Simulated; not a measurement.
# Li2CuO2, PBE: a self-consistent calculation at fixed positions

Program: an electronic-structure code (development build), plane waves with its own PAW datasets. The cell matches entry 1006072 of the Crystallography Open Database, at 1.041 times its volume per atom.

## Input

Lengths are in Å, energies in eV and positions fractional. Keys for the starting density, mixing and convergence are left out.

```yaml
crystal:
  lattice:
    - [0.0, 2.89917, 0.0]
    - [3.704247, 0.0, 0.0]
    - [1.852123, 1.449585, -4.752551]
  atoms:
    - { symbol: Li, position: [0.2869, 0.7869, 0.4262] }
    - { symbol: Li, position: [0.7131, 0.2131, 0.5738] }
    - { symbol: Cu, position: [0.0, 0.5, 0.0] }
    - { symbol: O, position: [0.3577, 0.3577, 0.2846] }
    - { symbol: O, position: [0.6423, 0.6423, 0.7154] }
kpoints:
  mp_grid: { grid: [6, 5, 4], shift: [0.0, 0.0, 0.0] }
magnetization:
  spin_polarized: false
scf:
  occupations: { method: fermi_dirac }
  lower_state_search: "off"
hamiltonian:
  pseudopotentials: { kind: paw }
  xc: pbe
basis:
  ecutwfc: 420
```

## Result

- Free energy: -8171.3037 eV per cell, -1634.2607 eV per atom (its zero depends on the PAW datasets)
- Energy extrapolated to zero smearing: -8171.2549 eV per cell
- Valence electrons: 37
- k-points at the start of the run: 62
- Spin: not polarised

Electrons near each atom are the smooth valence density's integral over a sphere (radii in Å: Li 1.40, Cu 1.40, O 0.95). The spheres may overlap, only waves up to 11 Å⁻¹ are summed, and the values aren't ionic charges.

| Atom | Electrons |
|---|---|
| Li 1 | 3.68 |
| Li 2 | 3.68 |
| Cu 3 | 18.92 |
| O 4 | 5.67 |
| O 5 | 5.67 |

Long-wave Fourier components of the smooth valence density, as its integral over the cell times exp(-iG·r), in electrons:

| h k l | d, Å | Re | Im |
|---|---|---|---|
| 0 0 1 | 4.753 | 10.2 | 0.00 |
| 0 1 1 | 3.451 | -20.5 | 0.00 |
| 0 1 0 | 3.451 | -20.5 | 0.00 |
| 1 0 0 | 2.773 | 7.75 | 0.00 |
| 1 0 1 | 2.773 | 7.75 | 0.00 |
| 0 1 2 | 2.408 | -8.26 | 0.00 |
| 0 1 -1 | 2.408 | -8.26 | 0.00 |
| 0 0 2 | 2.376 | 8.14 | 0.00 |
| 1 1 1 | 2.283 | -8.67 | 0.00 |
| 1 -1 0 | 2.283 | -8.67 | 0.00 |
| 1 0 2 | 2.139 | 20.0 | 0.00 |
| 1 0 -1 | 2.139 | 20.0 | 0.00 |
| 1 1 0 | 2.058 | -10.3 | 0.00 |
| 1 1 2 | 2.058 | -10.3 | 0.00 |

This state isn't known to be the ground state.
